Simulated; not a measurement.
# Zn2Ca2N2, r2SCAN: a self-consistent calculation at fixed positions

Program: an electronic-structure code (development build), plane waves with its own PAW datasets. The cell is a known structure type with other elements put in, at an estimated volume, with no exact symmetry. It was generated, and needn't be a real material.

## Input

Lengths are in Å, energies in eV and positions fractional. Keys for the starting density, mixing and convergence are left out.

```yaml
crystal:
  lattice:
    - [3.41710946, -0.07251934, -0.00119569]
    - [-0.07251934, 3.4551944, -0.01825978]
    - [-0.0025304, -0.03865811, 7.17132024]
  atoms:
    - { symbol: Zn, position: [0.962435, 0.542027, 0.119158] }
    - { symbol: Zn, position: [0.497538, 0.999599, 0.927227] }
    - { symbol: Ca, position: [0.024875, 0.532875, 0.635324] }
    - { symbol: Ca, position: [0.474938, 0.952624, 0.355484] }
    - { symbol: "N", position: [0.002109, 0.501991, 0.330852] }
    - { symbol: "N", position: [0.428823, 0.020716, 0.634839] }
kpoints:
  mp_grid: { grid: [5, 5, 3], shift: [0.5, 0.5, 0.0] }
magnetization:
  spin_polarized: false
scf:
  occupations: { method: fermi_dirac }
  lower_state_search: "off"
hamiltonian:
  pseudopotentials: { kind: paw }
  xc: r2scan
basis:
  ecutwfc: 500
```

## Result

- Free energy: -11064.7466 eV per cell, -1844.1244 eV per atom (its zero depends on the PAW datasets)
- Energy extrapolated to zero smearing: -11064.7125 eV per cell
- Valence electrons: 54
- k-points at the start of the run: 38
- Spin: not polarised

Electrons near each atom are the smooth valence density's integral over a sphere (radii in Å: Zn 1.40, Ca 1.40, N 1.02). The spheres may overlap, only waves up to 11 Å⁻¹ are summed, and the values aren't ionic charges.

| Atom | Electrons |
|---|---|
| Zn 1 | 12.57 |
| Zn 2 | 11.20 |
| Ca 3 | 8.95 |
| Ca 4 | 9.08 |
| N 5 | 5.27 |
| N 6 | 4.89 |

Long-wave Fourier components of the smooth valence density, as its integral over the cell times exp(-iG·r), in electrons:

| h k l | d, Å | Re | Im |
|---|---|---|---|
| 0 0 1 | 7.171 | 1.31 | -3.57 |
| 0 0 2 | 3.586 | 1.30 | -2.64 |
| 0 1 0 | 3.453 | 0.16 | 5.12 |
| 1 0 0 | 3.415 | 0.13 | -1.73 |
| 0 1 -1 | 3.124 | -1.01 | -6.45 |
| 0 1 1 | 3.098 | 3.74 | 6.73 |
| 1 0 -1 | 3.084 | -3.98 | 9.77 |
| 1 0 1 | 3.082 | 1.05 | -2.55 |
| 0 1 -2 | 2.501 | 3.63 | -17.1 |
| 1 -1 0 | 2.481 | -28.9 | -4.84 |
| 1 0 -2 | 2.474 | -5.37 | 17.8 |
| 0 1 2 | 2.474 | 5.89 | 16.5 |
| 1 0 2 | 2.471 | -4.11 | -16.7 |
| 0 0 3 | 2.390 | 10.2 | 3.94 |

This state isn't known to be the ground state.
